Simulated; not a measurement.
# Sb2I5, r2SCAN: a self-consistent calculation at fixed positions

Program: an electronic-structure code (development build), plane waves with its own PAW datasets. The cell is a crystal's, with a point defect. It was generated, and needn't be a real material.

## Input

Lengths are in Å, energies in eV and positions fractional. Keys for the starting density, mixing and convergence are left out.

```yaml
crystal:
  lattice:
    - [3.757478, 6.282822, 0.236445]
    - [-3.608228, 6.196652, 0.195228]
    - [-0.011362, -3.927702, 6.552167]
  atoms:
    - { symbol: Sb, position: [0.187089, 0.172539, 0.50548] }
    - { symbol: Sb, position: [0.851453, 0.780123, 0.415978] }
    - { symbol: I, position: [0.355354, 0.098162, 0.24168] }
    - { symbol: I, position: [0.097174, 0.721496, 0.266354] }
    - { symbol: I, position: [0.551491, 0.941614, 0.747771] }
    - { symbol: I, position: [0.278632, 0.605178, 0.763073] }
    - { symbol: I, position: [0.91874, 0.243774, 0.704404] }
kpoints:
  mp_grid: { grid: [3, 3, 3], shift: [0.0, 0.5, 0.5] }
magnetization:
  spin_polarized: false
scf:
  occupations: { method: fermi_dirac }
  lower_state_search: "off"
hamiltonian:
  pseudopotentials: { kind: paw }
  xc: r2scan
basis:
  ecutwfc: 500
```

## Result

- Free energy: -50636.4350 eV per cell, -7233.7764 eV per atom (its zero depends on the PAW datasets)
- Energy extrapolated to zero smearing: -50636.3796 eV per cell
- Valence electrons: 115
- k-points at the start of the run: 14
- Spin: not polarised

Electrons near each atom are the smooth valence density's integral over a sphere (radii in Å: Sb 1.40, I 1.40). The spheres may overlap, only waves up to 11 Å⁻¹ are summed, and the values aren't ionic charges.

| Atom | Electrons |
|---|---|
| Sb 1 | 13.11 |
| Sb 2 | 13.16 |
| I 3 | 15.20 |
| I 4 | 15.32 |
| I 5 | 15.10 |
| I 6 | 15.04 |
| I 7 | 15.14 |

Long-wave Fourier components of the smooth valence density, as its integral over the cell times exp(-iG·r), in electrons:

| h k l | d, Å | Re | Im |
|---|---|---|---|
| 0 0 1 | 6.684 | -28.3 | 8.61 |
| 1 0 0 | 6.180 | 11.7 | -24.2 |
| 0 1 0 | 6.034 | 20.3 | 6.67 |
| 1 1 -1 | 5.834 | -3.81 | -11.1 |
| 1 1 0 | 5.461 | -19.9 | 5.06 |
| 1 0 -1 | 5.292 | -4.98 | 10.1 |
| 0 1 -1 | 5.258 | -19.8 | 10.5 |
| 1 0 1 | 4.035 | -23.9 | -9.36 |
| 0 1 1 | 3.968 | 3.35 | -3.71 |
| 1 1 -2 | 3.780 | 11.1 | -5.06 |
| 1 -1 0 | 3.682 | -9.50 | 3.03 |
| 2 1 -1 | 3.653 | -19.8 | -18.8 |
| 1 2 -1 | 3.581 | 4.25 | 9.65 |
| 1 1 1 | 3.483 | 23.2 | 15.7 |

This state isn't known to be the ground state.
